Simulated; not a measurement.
# Te4Ho2, a composed functional: a self-consistent calculation at fixed positions

Program: an electronic-structure code (development build), plane waves with its own PAW datasets. The cell is a known structure type with other elements put in, at an estimated volume. It was generated, and needn't be a real material.

## Input

Lengths are in Å, energies in eV and positions fractional. Keys for the starting density, mixing and convergence are left out.

```yaml
crystal:
  lattice:
    - [4.472116, 0.0, 0.0]
    - [0.0, 4.472116, 0.0]
    - [0.0, 0.0, 9.007053]
  atoms:
    - { symbol: Te, position: [0.0, 0.0, 0.0] }
    - { symbol: Te, position: [0.5, 0.5, 0.0] }
    - { symbol: Te, position: [0.5, 0.0, 0.638] }
    - { symbol: Te, position: [0.0, 0.5, 0.362] }
    - { symbol: Ho, position: [0.5, 0.0, 0.275] }
    - { symbol: Ho, position: [0.0, 0.5, 0.725] }
kpoints:
  mp_grid: { grid: [3, 3, 1], shift: [0, 0, 0] }
magnetization:
  spin_polarized: false
scf:
  occupations: { method: fermi_dirac }
hamiltonian:
  pseudopotentials: { kind: paw }
  xc:
    exchange: pbe
    correlation: pbe
    exx: { coeff: 0.321, omega: 0.153 }
basis:
  ecutwfc: 420
```

## Result

The hybrid ran on the mesh above. Its free energy and density were then corrected to a 4×4×2 mesh, by adding the change that a PBE run showed between the two meshes.

- Free energy: -50580.3533 eV per cell, -8430.0589 eV per atom (its zero depends on the PAW datasets)
- Valence electrons: 106
- Spin: not polarised

Electrons near each atom are the smooth valence density's integral over a sphere (radii in Å: Te 1.40, Ho 1.40). The spheres may overlap, only waves up to 11 Å⁻¹ are summed, and the values aren't ionic charges.

| Atom | Electrons |
|---|---|
| Te 1 | 14.07 |
| Te 2 | 14.07 |
| Te 3 | 14.20 |
| Te 4 | 14.20 |
| Ho 5 | 18.58 |
| Ho 6 | 18.58 |

Long-wave Fourier components of the smooth valence density, as its integral over the cell times exp(-iG·r), in electrons:

| h k l | d, Å | Re | Im |
|---|---|---|---|
| 0 0 1 | 9.007 | 4.24 | 0.00 |
| 0 0 2 | 4.503 | -11.0 | 0.00 |
| 0 1 1 | 4.006 | 0.00 | -13.3 |
| 0 1 -1 | 4.006 | 0.00 | 13.3 |
| 1 0 1 | 4.006 | 0.00 | 13.3 |
| 1 0 -1 | 4.006 | 0.00 | -13.3 |
| 0 1 2 | 3.173 | 0.00 | -11.0 |
| 0 1 -2 | 3.173 | 0.00 | 11.0 |
| 1 0 2 | 3.173 | 0.00 | 11.0 |
| 1 0 -2 | 3.173 | 0.00 | -11.0 |
| 1 1 0 | 3.162 | -27.7 | 0.00 |
| 1 -1 0 | 3.162 | -27.8 | 0.00 |
| 0 0 3 | 3.002 | 46.7 | 0.00 |
| 1 1 1 | 2.984 | 35.0 | 0.00 |

This state isn't known to be the ground state.
